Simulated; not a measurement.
# O6B2Tl6, PBEsol: a self-consistent calculation at fixed positions

Program: an electronic-structure code (development build), plane waves with its own PAW datasets. The cell is a slab in vacuum. It was generated, and needn't be a real material.

## Input

Lengths are in Å, energies in eV and positions fractional. Keys for the starting density, mixing and convergence are left out.

```yaml
crystal:
  lattice:
    - [9.597881, 0.0, 0.0]
    - [0.057209, -3.765085, 0.0]
    - [0.0, 0.0, 23.70413251]
  atoms:
    - { symbol: O, position: [0.147582, 0.215282, 0.64141274] }
    - { symbol: O, position: [0.262187, 0.756732, 0.44419726] }
    - { symbol: O, position: [0.755752, 0.243231, 0.39532549] }
    - { symbol: O, position: [0.156619, 0.734016, 0.53635897] }
    - { symbol: O, position: [0.49308, 0.260652, 0.40276897] }
    - { symbol: O, position: [0.998379, 0.741121, 0.45451012] }
    - { symbol: B, position: [0.618245, 0.235891, 0.36381417] }
    - { symbol: B, position: [0.154984, 0.688271, 0.48431225] }
    - { symbol: Tl, position: [0.229351, 0.254385, 0.37435894] }
    - { symbol: Tl, position: [0.912415, 0.767172, 0.35858726] }
    - { symbol: Tl, position: [0.319215, 0.244153, 0.56914195] }
    - { symbol: Tl, position: [0.504099, 0.763478, 0.47567591] }
    - { symbol: Tl, position: [0.848408, 0.187483, 0.48631678] }
    - { symbol: Tl, position: [0.971701, 0.742356, 0.61211415] }
kpoints:
  mp_grid: { grid: [2, 5, 1], shift: [0.5, 0.0, 0.0] }
magnetization:
  spin_polarized: false
scf:
  occupations: { method: fermi_dirac, width: 0.0323 }
  lower_state_search: "off"
hamiltonian:
  pseudopotentials: { kind: paw }
  xc: pbesol
efield:
  axis: 3
  dipole_correction: true
basis:
  ecutwfc: 420
```

## Result

- Free energy: -71439.2735 eV per cell, -5102.8053 eV per atom (its zero depends on the PAW datasets)
- Energy extrapolated to zero smearing: -71439.2630 eV per cell
- Valence electrons: 120
- k-points at the start of the run: 5
- Spin: not polarised

Electrons near each atom are the smooth valence density's integral over a sphere (radii in Å: O 0.95, B 1.15, Tl 1.40). The spheres may overlap, only waves up to 11 Å⁻¹ are summed, and the values aren't ionic charges.

| Atom | Electrons |
|---|---|
| O 1 | 5.35 |
| O 2 | 5.74 |
| O 3 | 5.63 |
| O 4 | 5.91 |
| O 5 | 5.60 |
| O 6 | 5.60 |
| B 7 | 3.17 |
| B 8 | 4.96 |
| Tl 9 | 11.16 |
| Tl 10 | 11.21 |
| Tl 11 | 11.18 |
| Tl 12 | 11.18 |
| Tl 13 | 11.22 |
| Tl 14 | 11.12 |

Long-wave Fourier components of the smooth valence density, as its integral over the cell times exp(-iG·r), in electrons:

| h k l | d, Å | Re | Im |
|---|---|---|---|
| 0 0 1 | 23.704 | -99.4 | -15.7 |
| 0 0 2 | 11.852 | 50.7 | 21.9 |
| 1 0 0 | 9.597 | 19.7 | -14.6 |
| 1 0 1 | 8.895 | -5.19 | 16.6 |
| 1 0 -1 | 8.895 | -21.1 | 8.05 |
| 0 0 3 | 7.901 | -2.59 | -16.6 |
| 1 0 2 | 7.458 | -13.1 | -14.0 |
| 1 0 -2 | 7.458 | 10.4 | 0.95 |
| 1 0 3 | 6.100 | 23.4 | 7.85 |
| 1 0 -3 | 6.100 | 2.14 | -8.53 |
| 0 0 4 | 5.926 | -21.3 | 6.30 |
| 1 0 4 | 5.042 | -20.3 | 0.50 |
| 1 0 -4 | 5.042 | -5.90 | 11.1 |
| 2 0 0 | 4.798 | 0.33 | 13.6 |

This state isn't known to be the ground state.
